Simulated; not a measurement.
# WBr6, a composed functional: a self-consistent calculation at fixed positions

Program: an electronic-structure code (development build), plane waves with its own PAW datasets. The cell is a known structure type with other elements put in, then strained and with its atoms displaced. It was generated, and needn't be a real material.

## Input

Lengths are in Å, energies in eV and positions fractional. Keys for the starting density, mixing and convergence are left out.

```yaml
crystal:
  lattice:
    - [3.125476, 5.409098, -0.034608]
    - [-3.311411, 5.516448, -0.035826]
    - [-3.24832, 1.837458, 5.789044]
  atoms:
    - { symbol: W, position: [0.004608, 0.01448, 0.99136] }
    - { symbol: Br, position: [0.360137, 0.845447, 0.238455] }
    - { symbol: Br, position: [0.788335, 0.1303, 0.235449] }
    - { symbol: Br, position: [0.077028, 0.556366, 0.233517] }
    - { symbol: Br, position: [0.62127, 0.159142, 0.762591] }
    - { symbol: Br, position: [0.211125, 0.862875, 0.75614] }
    - { symbol: Br, position: [0.924844, 0.451185, 0.752524] }
kpoints:
  mp_grid: { grid: [4, 4, 3], shift: [0.0, 0.0, 0.0] }
magnetization:
  spin_polarized: false
scf:
  occupations: { method: gaussian, width: 0.025 }
  lower_state_search: "off"
hamiltonian:
  pseudopotentials: { kind: paw }
  xc: { exchange: { b88: 0.56, slater: 0.44 }, correlation: lyp }
basis:
  ecutwfc: 420
```

## Result

- Free energy: -26641.2024 eV per cell, -3805.8861 eV per atom (its zero depends on the PAW datasets)
- Energy extrapolated to zero smearing: -26641.2024 eV per cell
- Valence electrons: 56
- k-points at the start of the run: 26
- Spin: not polarised

Electrons near each atom are the smooth valence density's integral over a sphere (radii in Å: W 1.40, Br 1.40). The spheres may overlap, only waves up to 11 Å⁻¹ are summed, and the values aren't ionic charges.

| Atom | Electrons |
|---|---|
| W 1 | 13.05 |
| Br 2 | 6.30 |
| Br 3 | 6.20 |
| Br 4 | 6.17 |
| Br 5 | 6.19 |
| Br 6 | 6.17 |
| Br 7 | 6.22 |

Long-wave Fourier components of the smooth valence density, as its integral over the cell times exp(-iG·r), in electrons:

| h k l | d, Å | Re | Im |
|---|---|---|---|
| 0 0 1 | 5.801 | 13.6 | 0.64 |
| 0 1 1 | 5.344 | 15.6 | -0.76 |
| 1 1 0 | 5.229 | 15.2 | -0.67 |
| 1 0 0 | 5.203 | 15.5 | -0.77 |
| 0 1 0 | 4.739 | 12.9 | -0.72 |
| 1 0 -1 | 4.640 | 12.4 | -0.37 |
| 1 1 1 | 4.598 | 12.6 | -0.65 |
| 0 1 2 | 3.431 | 6.78 | 0.25 |
| 1 1 -1 | 3.424 | 6.73 | -0.77 |
| 1 0 1 | 3.393 | 6.72 | -0.10 |
| 1 -1 -1 | 3.217 | -0.54 | 0.23 |
| 1 2 1 | 3.215 | -1.45 | -1.38 |
| 2 1 0 | 3.123 | -0.95 | -1.66 |
| 0 1 -1 | 2.969 | 4.86 | -0.90 |

This state isn't known to be the ground state.
